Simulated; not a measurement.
# SnErAu, BLYP: a self-consistent calculation at fixed positions

Program: an electronic-structure code (development build), plane waves with its own PAW datasets. The cell is strained, with displaced atoms. It was generated, and needn't be a real material.

## Input

Lengths are in Å, energies in eV and positions fractional. Keys for the starting density, mixing and convergence are left out.

```yaml
crystal:
  lattice:
    - [-0.081918, 3.261386, 3.27647]
    - [3.212696, -0.065653, 3.260204]
    - [3.219471, 3.251896, -0.072428]
  atoms:
    - { symbol: Sn, position: [0.996969, 0.997716, 0.984656] }
    - { symbol: Er, position: [0.518452, 0.500721, 0.472524] }
    - { symbol: Au, position: [0.292078, 0.228312, 0.224876] }
kpoints:
  mp_grid: { grid: [5, 5, 5], shift: [0.5, 0.0, 0.5] }
magnetization:
  spin_polarized: false
scf:
  occupations: { method: fermi_dirac }
  lower_state_search: "off"
hamiltonian:
  pseudopotentials: { kind: paw }
  xc: blyp
basis:
  ecutwfc: 420
```

## Result

- Free energy: -31327.1337 eV per cell, -10442.3779 eV per atom (its zero depends on the PAW datasets)
- Energy extrapolated to zero smearing: -31326.8394 eV per cell
- Valence electrons: 55
- k-points at the start of the run: 63
- Spin: not polarised

Electrons near each atom are the smooth valence density's integral over a sphere (radii in Å: Sn 1.40, Er 1.40, Au 1.40). The spheres may overlap, only waves up to 11 Å⁻¹ are summed, and the values aren't ionic charges.

| Atom | Electrons |
|---|---|
| Sn 1 | 12.41 |
| Er 2 | 20.13 |
| Au 3 | 18.11 |

Long-wave Fourier components of the smooth valence density, as its integral over the cell times exp(-iG·r), in electrons:

| h k l | d, Å | Re | Im |
|---|---|---|---|
| 1 0 0 | 3.833 | -10.4 | -11.4 |
| 0 0 1 | 3.817 | -4.43 | -15.7 |
| 0 1 0 | 3.807 | -4.92 | -13.6 |
| 1 1 1 | 3.707 | -7.25 | 14.1 |
| 1 1 0 | 3.303 | 11.6 | 0.07 |
| 1 0 1 | 3.288 | 11.6 | 3.24 |
| 0 1 1 | 3.256 | 11.8 | -0.10 |
| 0 1 -1 | 2.351 | 27.2 | -2.84 |
| 1 0 -1 | 2.351 | 26.1 | -7.61 |
| 1 -1 0 | 2.341 | 26.5 | -4.79 |
| 2 1 1 | 2.310 | 26.5 | -1.88 |
| 1 2 1 | 2.288 | 26.4 | 2.86 |
| 1 1 2 | 2.287 | 25.9 | 5.61 |
| 1 1 -1 | 2.009 | -6.66 | -4.04 |

This state isn't known to be the ground state.
